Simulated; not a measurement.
# Zn2Br4, r2SCAN: a self-consistent calculation at fixed positions

Program: an electronic-structure code (development build), plane waves with its own PAW datasets. The cell is a known structure type with other elements put in, at an estimated volume. It was generated, and needn't be a real material.

## Input

Lengths are in Å, energies in eV and positions fractional. Keys for the starting density, mixing and convergence are left out.

```yaml
crystal:
  lattice:
    - [3.845682, 0.0, 0.0]
    - [0.0, 3.845682, 0.0]
    - [0.0, 0.0, 11.090115]
  atoms:
    - { symbol: Zn, position: [0.0, 0.0, 0.0] }
    - { symbol: Zn, position: [0.5, 0.5, 0.5] }
    - { symbol: Br, position: [0.0, 0.5, 0.125] }
    - { symbol: Br, position: [0.0, 0.5, 0.625] }
    - { symbol: Br, position: [0.5, 0.0, 0.375] }
    - { symbol: Br, position: [0.5, 0.0, 0.875] }
kpoints:
  mp_grid: { grid: [5, 5, 2], shift: [0.5, 0.5, 0.0] }
magnetization:
  spin_polarized: false
scf:
  occupations: { method: fermi_dirac }
  lower_state_search: "off"
hamiltonian:
  pseudopotentials: { kind: paw }
  xc: r2scan
basis:
  ecutwfc: 500
```

## Result

- Free energy: -17828.8898 eV per cell, -2971.4816 eV per atom (its zero depends on the PAW datasets)
- Energy extrapolated to zero smearing: -17828.8898 eV per cell
- Valence electrons: 52
- k-points at the start of the run: 12
- Spin: not polarised

Electrons near each atom are the smooth valence density's integral over a sphere (radii in Å: Zn 1.40, Br 1.40). The spheres may overlap, only waves up to 11 Å⁻¹ are summed, and the values aren't ionic charges.

| Atom | Electrons |
|---|---|
| Zn 1 | 11.45 |
| Zn 2 | 11.45 |
| Br 3 | 6.18 |
| Br 4 | 6.18 |
| Br 5 | 6.18 |
| Br 6 | 6.18 |

Long-wave Fourier components of the smooth valence density, as the integral over the cell of the density times exp(-iG·r), in electrons:

| h k l | d, Å | Re | Im |
|---|---|---|---|
| 0 0 2 | 5.545 | 21.0 | 0.00 |
| 0 1 1 | 3.633 | 18.2 | 0.00 |
| 0 1 -1 | 3.633 | 18.2 | 0.00 |
| 1 0 1 | 3.633 | 18.2 | 0.00 |
| 1 0 -1 | 3.633 | 18.2 | 0.00 |
| 0 1 2 | 3.160 | 0.00 | 12.6 |
| 0 1 -2 | 3.160 | 0.00 | -12.6 |
| 1 0 2 | 3.160 | 0.00 | -12.6 |
| 1 0 -2 | 3.160 | 0.00 | 12.6 |
| 0 0 4 | 2.772 | 6.38 | 0.00 |
| 1 1 0 | 2.719 | 6.63 | 0.00 |
| 1 -1 0 | 2.719 | 6.63 | 0.00 |
| 0 1 3 | 2.665 | 15.9 | 0.00 |
| 0 1 -3 | 2.665 | 15.9 | 0.00 |

This state isn't known to be the ground state.
